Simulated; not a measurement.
# V2O2Cl2, PBE: a self-consistent calculation at fixed positions

Program: an electronic-structure code (development build), plane waves with its own PAW datasets. The cell is a known structure type with other elements put in, then strained and with its atoms displaced. It was generated, and needn't be a real material.

## Input

Lengths are in Å, energies in eV and positions fractional. Keys for the starting density, mixing and convergence are left out.

```yaml
crystal:
  lattice:
    - [3.676308, -0.068809, -7.7e-05]
    - [-0.061609, 3.342419, 0.108356]
    - [-0.000171, 0.270089, 8.298885]
  atoms:
    - { symbol: V, position: [0.264574, 0.261186, 0.124185] }
    - { symbol: V, position: [0.784242, 0.718221, 0.886488] }
    - { symbol: O, position: [0.250267, 0.778989, 0.961204] }
    - { symbol: O, position: [0.768818, 0.28377, 0.031121] }
    - { symbol: Cl, position: [0.198803, 0.738339, 0.335869] }
    - { symbol: Cl, position: [0.751915, 0.251219, 0.690269] }
kpoints:
  mp_grid: { grid: [5, 5, 2], shift: [0.0, 0.5, 0.5] }
magnetization:
  spin_polarized: true
scf:
  occupations: { method: fermi_dirac }
hamiltonian:
  pseudopotentials: { kind: paw }
  xc: pbe
basis:
  ecutwfc: 420
```

## Result

- Free energy: -9124.0082 eV per cell, -1520.6680 eV per atom (its zero depends on the PAW datasets)
- Energy extrapolated to zero smearing: -9123.9498 eV per cell
- Valence electrons: 52
- k-points at the start of the run: 25
- Spin: collinear
- Total spin moment of the cell: about 4.0 μB

Electrons near each atom are the smooth valence density's integral over a sphere (radii in Å: V 1.40, O 0.95, Cl 1.28). The spheres may overlap, only waves up to 11 Å⁻¹ are summed, and the values aren't ionic charges. The spin moments are the program's own, from other spheres that don't overlap.

| Atom | Electrons | Spin moment, μB |
|---|---|---|
| V 1 | 12.37 | 1.65 |
| V 2 | 13.03 | 1.30 |
| O 3 | 5.75 | -0.05 |
| O 4 | 5.80 | -0.03 |
| Cl 5 | 6.23 | 0.00 |
| Cl 6 | 6.29 | 0.00 |

Long-wave Fourier components of the smooth valence density, as its integral over the cell times exp(-iG·r), in electrons:

| h k l | d, Å | Re | Im |
|---|---|---|---|
| 0 0 1 | 8.286 | 23.3 | 0.14 |
| 0 0 2 | 4.143 | 5.01 | 1.34 |
| 1 0 0 | 3.674 | 3.19 | -0.01 |
| 1 0 1 | 3.361 | -16.1 | 1.43 |
| 1 0 -1 | 3.357 | 17.7 | 0.12 |
| 0 1 0 | 3.335 | -2.84 | -0.15 |
| 0 1 1 | 3.166 | -8.37 | -0.40 |
| 0 1 -1 | 3.027 | 4.98 | -0.21 |
| 0 0 3 | 2.762 | 2.91 | -0.06 |
| 1 0 2 | 2.751 | -7.01 | 3.27 |
| 1 0 -2 | 2.747 | 7.34 | -2.65 |
| 0 1 2 | 2.684 | -23.3 | 1.16 |
| 0 1 -2 | 2.519 | 21.2 | 1.84 |
| 1 -1 0 | 2.517 | 0.98 | -4.81 |

This state isn't known to be the ground state.
